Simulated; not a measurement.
# LiAl2N6F, PBE: a self-consistent calculation at fixed positions

Program: an electronic-structure code (development build), plane waves with its own PAW datasets. The cell is a known structure type with other elements put in, then strained and with its atoms displaced. It was generated, and needn't be a real material.

## Input

Lengths are in Å, energies in eV and positions fractional. Keys for the starting density, mixing and convergence are left out.

```yaml
crystal:
  lattice:
    - [4.791632, 0.046136, 0.026247]
    - [-2.355861, 4.166284, 0.009443]
    - [0.036831, 0.036566, 6.836006]
  atoms:
    - { symbol: Li, position: [0.004699, 0.009512, 0.988007] }
    - { symbol: Al, position: [0.321466, 0.652089, 0.997712] }
    - { symbol: Al, position: [0.666322, 0.343746, 0.006109] }
    - { symbol: "N", position: [0.006924, 0.641945, 0.13569] }
    - { symbol: "N", position: [0.369408, 0.366316, 0.133966] }
    - { symbol: "N", position: [0.64373, 0.007615, 0.132723] }
    - { symbol: "N", position: [0.36464, 0.012826, 0.866105] }
    - { symbol: "N", position: [0.644078, 0.650109, 0.864595] }
    - { symbol: "N", position: [0.996777, 0.356728, 0.857908] }
    - { symbol: F, position: [0.993107, 0.991945, 0.501128] }
kpoints:
  mp_grid: { grid: [4, 4, 3], shift: [0.5, 0.0, 0.0] }
magnetization:
  spin_polarized: false
scf:
  occupations: { method: fermi_dirac }
  lower_state_search: "off"
hamiltonian:
  pseudopotentials: { kind: paw }
  xc: pbe
basis:
  ecutwfc: 420
```

## Result

- Free energy: -4372.2396 eV per cell, -437.2240 eV per atom (its zero depends on the PAW datasets)
- Energy extrapolated to zero smearing: -4372.0973 eV per cell
- Valence electrons: 46
- k-points at the start of the run: 24
- Spin: not polarised

Electrons near each atom are the smooth valence density's integral over a sphere (radii in Å: Li 1.40, Al 1.40, N 1.02, F 0.96). The spheres may overlap, only waves up to 11 Å⁻¹ are summed, and the values aren't ionic charges.

| Atom | Electrons |
|---|---|
| Li 1 | 4.46 |
| Al 2 | 5.30 |
| Al 3 | 5.50 |
| N 4 | 4.65 |
| N 5 | 4.71 |
| N 6 | 4.58 |
| N 7 | 4.58 |
| N 8 | 4.64 |
| N 9 | 4.61 |
| F 10 | 6.40 |

Long-wave Fourier components of the smooth valence density, as its integral over the cell times exp(-iG·r), in electrons:

| h k l | d, Å | Re | Im |
|---|---|---|---|
| 0 0 1 | 6.835 | 18.2 | 0.35 |
| 1 0 0 | 4.193 | 4.89 | 0.42 |
| 0 1 0 | 4.189 | 4.85 | -0.13 |
| 1 -1 0 | 4.125 | 5.04 | -0.06 |
| 1 0 1 | 3.598 | -6.46 | 0.16 |
| 0 1 1 | 3.588 | -5.87 | -0.15 |
| 0 1 -1 | 3.555 | -6.20 | -0.96 |
| 1 0 -1 | 3.551 | -6.12 | -0.56 |
| 1 -1 1 | 3.538 | -6.17 | 0.35 |
| 1 -1 -1 | 3.526 | -5.64 | -0.39 |
| 0 0 2 | 3.418 | 6.92 | 0.10 |
| 1 0 2 | 2.668 | 6.19 | 0.37 |
| 0 1 2 | 2.662 | 6.92 | 0.79 |
| 1 -1 2 | 2.637 | 6.68 | 0.33 |

This state isn't known to be the ground state.
